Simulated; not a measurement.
# Ba2In2Li2, RPBE: a self-consistent calculation at fixed positions

Program: an electronic-structure code (development build), plane waves with its own PAW datasets. The cell is a known structure type with other elements put in, at an estimated volume. It was generated, and needn't be a real material.

## Input

Lengths are in Å, energies in eV and positions fractional. Keys for the starting density, mixing and convergence are left out.

```yaml
crystal:
  lattice:
    - [4.813123, 0.0, 0.0]
    - [-2.406562, 4.168291, 0.0]
    - [0.0, 0.0, 8.857436]
  atoms:
    - { symbol: Ba, position: [0.0, 0.0, 0.0] }
    - { symbol: Ba, position: [0.0, 0.0, 0.5] }
    - { symbol: In, position: [0.6667, 0.3333, 0.25] }
    - { symbol: In, position: [0.3334, 0.6667, 0.75] }
    - { symbol: Li, position: [0.3333, 0.6667, 0.25] }
    - { symbol: Li, position: [0.6666, 0.3333, 0.75] }
kpoints:
  mp_grid: { grid: [4, 4, 2], shift: [0.0, 0.0, 0.0] }
magnetization:
  spin_polarized: false
scf:
  occupations: { method: gaussian, width: 0.126 }
  lower_state_search: "off"
hamiltonian:
  pseudopotentials: { kind: paw }
  xc: rpbe
basis:
  ecutwfc: 420
```

## Result

- Free energy: -23542.5452 eV per cell, -3923.7575 eV per atom (its zero depends on the PAW datasets)
- Energy extrapolated to zero smearing: -23542.5010 eV per cell
- Valence electrons: 52
- k-points at the start of the run: 14
- Spin: not polarised

Electrons near each atom are the smooth valence density's integral over a sphere (radii in Å: Ba 1.40, In 1.40, Li 1.40). The spheres may overlap, only waves up to 11 Å⁻¹ are summed, and the values aren't ionic charges.

| Atom | Electrons |
|---|---|
| Ba 1 | 7.40 |
| Ba 2 | 7.40 |
| In 3 | 11.51 |
| In 4 | 11.51 |
| Li 5 | 2.72 |
| Li 6 | 2.72 |

Long-wave Fourier components of the smooth valence density, as its integral over the cell times exp(-iG·r), in electrons:

| h k l | d, Å | Re | Im |
|---|---|---|---|
| 0 0 2 | 4.429 | -12.9 | 0.00 |
| 0 1 0 | 4.168 | -0.89 | 0.00 |
| 1 0 0 | 4.168 | -0.89 | 0.00 |
| 1 -1 0 | 4.168 | -0.89 | 0.00 |
| 0 1 1 | 3.772 | -12.0 | 0.00 |
| 0 1 -1 | 3.772 | 12.0 | 0.00 |
| 1 0 1 | 3.772 | 12.0 | -0.01 |
| 1 0 -1 | 3.772 | -12.0 | 0.01 |
| 1 -1 1 | 3.772 | -12.0 | 0.01 |
| 1 -1 -1 | 3.772 | 12.0 | -0.01 |
| 0 1 2 | 3.035 | 16.4 | 0.00 |
| 0 1 -2 | 3.035 | 16.4 | 0.00 |
| 1 0 2 | 3.035 | 16.4 | 0.00 |
| 1 0 -2 | 3.035 | 16.4 | 0.00 |

This state isn't known to be the ground state.
